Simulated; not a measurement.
# S4Sb4I4, PBE with spin-orbit coupling: a self-consistent calculation at fixed positions

Program: an electronic-structure code (development build), plane waves with its own PAW datasets. The cell is strained, with displaced atoms. It was generated, and needn't be a real material.

## Input

Lengths are in Å, energies in eV and positions fractional. Keys for the starting density, mixing and convergence are left out.

```yaml
crystal:
  lattice:
    - [8.425407, 0.011066, -0.074541]
    - [0.013165, 10.171345, -0.061244]
    - [-0.036524, -0.025225, 4.20509]
  atoms:
    - { symbol: S, position: [0.843815, 0.064723, 0.264293] }
    - { symbol: S, position: [0.170088, 0.937437, 0.759272] }
    - { symbol: S, position: [0.330641, 0.44188, 0.266617] }
    - { symbol: S, position: [0.664026, 0.554018, 0.731623] }
    - { symbol: Sb, position: [0.125184, 0.124044, 0.264471] }
    - { symbol: Sb, position: [0.886042, 0.853405, 0.740567] }
    - { symbol: Sb, position: [0.620283, 0.365302, 0.251898] }
    - { symbol: Sb, position: [0.379201, 0.637796, 0.745064] }
    - { symbol: I, position: [0.519488, 0.825693, 0.235916] }
    - { symbol: I, position: [0.484097, 0.162903, 0.755221] }
    - { symbol: I, position: [0.00902, 0.66447, 0.245725] }
    - { symbol: I, position: [0.982502, 0.324635, 0.736523] }
kpoints:
  mp_grid: { grid: [2, 2, 4], shift: [0.5, 0.0, 0.5] }
magnetization:
  noncollinear: true
  spin_orbit: true
scf:
  occupations: { method: fermi_dirac }
hamiltonian:
  pseudopotentials: { kind: paw_fr }
  xc: pbe
basis:
  ecutwfc: 420
```

## Result

- Free energy: -59622.3885 eV per cell, -4968.5324 eV per atom (its zero depends on the PAW datasets)
- Energy extrapolated to zero smearing: -59622.3881 eV per cell
- Valence electrons: 152
- k-points at the start of the run: 8
- Spin: spinor wavefunctions, with every site's spin moment under 0.01 μB

Electrons near each atom are the smooth valence density's integral over a sphere (radii in Å: S 1.32, Sb 1.40, I 1.40). The spheres may overlap, only waves up to 11 Å⁻¹ are summed, and the values aren't ionic charges.

| Atom | Electrons |
|---|---|
| S 1 | 5.19 |
| S 2 | 5.19 |
| S 3 | 5.16 |
| S 4 | 5.19 |
| Sb 5 | 12.85 |
| Sb 6 | 12.81 |
| Sb 7 | 12.80 |
| Sb 8 | 12.81 |
| I 9 | 15.06 |
| I 10 | 15.05 |
| I 11 | 15.06 |
| I 12 | 15.05 |

Long-wave Fourier components of the smooth valence density, as its integral over the cell times exp(-iG·r), in electrons:

| h k l | d, Å | Re | Im |
|---|---|---|---|
| 0 1 0 | 10.171 | 0.13 | 1.27 |
| 1 0 0 | 8.424 | 0.37 | 0.12 |
| 1 1 0 | 6.496 | 5.29 | -1.76 |
| 1 -1 0 | 6.480 | 5.57 | -2.02 |
| 0 2 0 | 5.085 | -22.5 | -2.32 |
| 1 2 0 | 4.358 | -25.1 | -2.74 |
| 1 -2 0 | 4.349 | 24.2 | -2.62 |
| 2 0 0 | 4.212 | 45.0 | 0.93 |
| 0 0 1 | 4.204 | -2.29 | 0.05 |
| 0 1 -1 | 3.902 | -4.83 | 1.47 |
| 2 1 0 | 3.895 | -18.0 | -0.08 |
| 2 -1 0 | 3.888 | 18.9 | -2.31 |
| 0 1 1 | 3.869 | 6.60 | 2.62 |
| 1 0 -1 | 3.788 | -3.34 | -0.13 |

This state isn't known to be the ground state.
